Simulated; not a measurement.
# Si4Ho2, r2SCAN +U: a self-consistent calculation at fixed positions

Program: an electronic-structure code (development build), plane waves with its own PAW datasets. The cell matches entry 1538812 of the Crystallography Open Database, at 0.990 times its volume per atom.

## Input

Lengths are in Å, energies in eV and positions fractional. Keys for the starting density, mixing and convergence are left out.

```yaml
crystal:
  lattice:
    - [3.80320495, 0.0, 4.09322922]
    - [-1.90160247, 3.29366917, 0.0]
    - [3.80320495, 0.0, -4.09322922]
  atoms:
    - { symbol: Si, position: [0.41665, 0.6667, 0.91665] }
    - { symbol: Si, position: [0.91665, 0.6667, 0.41665] }
    - { symbol: Si, position: [0.0833, 0.3333, 0.5833] }
    - { symbol: Si, position: [0.5833, 0.3333, 0.0833] }
    - { symbol: Ho, position: [0.0, 0.0, 0.0], spin: 4.0 }
    - { symbol: Ho, position: [0.5, 0.0, 0.5], spin: 4.0 }
kpoints:
  mp_grid: { grid: [4, 6, 4], shift: [0.0, 0.0, 0.0] }
magnetization:
  spin_polarized: true
scf:
  occupations: { method: gaussian, width: 0.0115 }
  lower_state_search: full
hamiltonian:
  pseudopotentials: { kind: paw }
  xc: r2scan
  hubbard:
    projectors: all-electron-ortho-atomic
    sites: [{ species: Ho, l: f, u_eff: 6.32 }]
basis:
  ecutwfc: 500
```

## Result

- Free energy: -25222.2725 eV per cell, -4203.7121 eV per atom (its zero depends on the PAW datasets)
- Energy extrapolated to zero smearing: -25222.2725 eV per cell
- Valence electrons: 58
- k-points at the start of the run: 52 (the crystal's symmetry wasn't imposed)
- Spin: collinear
- Total spin moment of the cell: about 0.0 μB

Electrons near each atom are the smooth valence density's integral over a sphere (radii in Å: Si 1.40, Ho 1.40). The spheres may overlap, only waves up to 11 Å⁻¹ are summed, and the values aren't ionic charges. The spin moments are the program's own, from other spheres that don't overlap.

| Atom | Electrons | Spin moment, μB |
|---|---|---|
| Si 1 | 4.05 | 0.00 |
| Si 2 | 4.05 | 0.00 |
| Si 3 | 4.05 | 0.00 |
| Si 4 | 4.05 | 0.00 |
| Ho 5 | 18.91 | -4.09 |
| Ho 6 | 18.91 | 4.09 |

Long-wave Fourier components of the smooth valence density, as its integral over the cell times exp(-iG·r), in electrons:

| h k l | d, Å | Re | Im |
|---|---|---|---|
| 1 0 -1 | 4.093 | 23.8 | 0.00 |
| 1 0 1 | 3.294 | 25.7 | 0.00 |
| 1 -1 1 | 3.294 | 25.7 | 0.00 |
| 0 1 0 | 3.294 | 25.7 | 0.00 |
| 0 0 2 | 2.566 | 24.9 | 0.00 |
| 2 0 0 | 2.566 | 24.9 | 0.00 |
| 0 1 -2 | 2.566 | 24.9 | 0.00 |
| 2 -1 0 | 2.566 | 24.9 | 0.00 |
| 1 -1 -1 | 2.566 | 24.9 | 0.00 |
| 1 1 -1 | 2.566 | 24.9 | 0.00 |
| 2 0 -2 | 2.047 | 19.1 | 0.00 |
| 2 -1 2 | 1.902 | 17.0 | 0.00 |
| 1 1 1 | 1.902 | 17.0 | 0.00 |
| 1 -2 1 | 1.902 | 17.0 | 0.00 |

This state isn't known to be the ground state. An open f shell has many self-consistent states, and a run often ends in a higher one.
